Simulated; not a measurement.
# K2Zn2Sb2Li3TbBi2, a composed functional: a self-consistent calculation at fixed positions

Program: an electronic-structure code (development build), plane waves with its own PAW datasets. The cell is a stack of two films. It was generated, and needn't be a real material.

## Input

Lengths are in Å, energies in eV and positions fractional. Keys for the starting density, mixing and convergence are left out.

```yaml
crystal:
  lattice:
    - [4.603875, 0.083801, -0.089688]
    - [2.374511, 3.958408, 0.237667]
    - [-0.360539, 1.311359, 19.062373]
  atoms:
    - { symbol: K, position: [0.717258, 0.231849, 0.500389] }
    - { symbol: K, position: [0.700193, 0.276677, 0.222948] }
    - { symbol: Zn, position: [0.339987, 0.946406, 0.355499] }
    - { symbol: Zn, position: [0.059312, 0.611416, 0.071849] }
    - { symbol: Sb, position: [0.373667, 0.929446, 0.061437] }
    - { symbol: Sb, position: [0.033824, 0.597882, 0.340931] }
    - { symbol: Li, position: [0.306458, 0.434915, 0.79497] }
    - { symbol: Li, position: [0.958782, 0.07731, 0.676757] }
    - { symbol: Li, position: [0.61298, 0.733336, 0.733719] }
    - { symbol: Tb, position: [0.683198, 0.673145, 0.932959] }
    - { symbol: Bi, position: [0.289842, 0.41444, 0.627817] }
    - { symbol: Bi, position: [0.977296, 0.087756, 0.83968] }
kpoints:
  mp_grid: { grid: [5, 5, 1], shift: [0.0, 0.0, 0.0] }
magnetization:
  spin_polarized: false
scf:
  occupations: { method: fermi_dirac }
  lower_state_search: "off"
hamiltonian:
  pseudopotentials: { kind: paw }
  xc:
    exchange: { pbe: { weight: 1.0, kappa: 1.01, mu: 0.2158 } }
    correlation: pbe
basis:
  ecutwfc: 420
```

## Result

- Free energy: -58035.6553 eV per cell, -4836.3046 eV per atom (its zero depends on the PAW datasets)
- Energy extrapolated to zero smearing: -58035.1908 eV per cell
- Valence electrons: 130
- k-points at the start of the run: 13
- Spin: not polarised

Electrons near each atom are the smooth valence density's integral over a sphere (radii in Å: K 1.40, Zn 1.40, Sb 1.40, Li 1.40, Tb 1.40, Bi 1.40). The spheres may overlap, only waves up to 11 Å⁻¹ are summed, and the values aren't ionic charges.

| Atom | Electrons |
|---|---|
| K 1 | 7.86 |
| K 2 | 7.85 |
| Zn 3 | 11.20 |
| Zn 4 | 11.23 |
| Sb 5 | 13.25 |
| Sb 6 | 13.22 |
| Li 7 | 2.77 |
| Li 8 | 2.75 |
| Li 9 | 2.52 |
| Tb 10 | 16.87 |
| Bi 11 | 12.91 |
| Bi 12 | 13.06 |

Long-wave Fourier components of the smooth valence density, as its integral over the cell times exp(-iG·r), in electrons:

| h k l | d, Å | Re | Im |
|---|---|---|---|
| 0 0 1 | 18.906 | 15.6 | -2.05 |
| 0 0 2 | 9.453 | 7.59 | 12.9 |
| 0 0 3 | 6.302 | 22.5 | -0.96 |
| 0 0 4 | 4.726 | -24.7 | -23.5 |
| 1 1 0 | 4.030 | -7.10 | -5.60 |
| 1 1 1 | 3.971 | -7.58 | -12.2 |
| 0 1 1 | 3.917 | 13.4 | 20.4 |
| 1 1 -1 | 3.913 | -9.63 | -28.2 |
| 1 0 -1 | 3.892 | 6.45 | 9.11 |
| 1 0 0 | 3.889 | 5.24 | -5.46 |
| 0 1 0 | 3.885 | -4.45 | 10.0 |
| 0 1 2 | 3.787 | -13.2 | 21.9 |
| 0 0 5 | 3.781 | -10.5 | -6.20 |
| 1 1 2 | 3.757 | 9.57 | -8.90 |

This state isn't known to be the ground state.
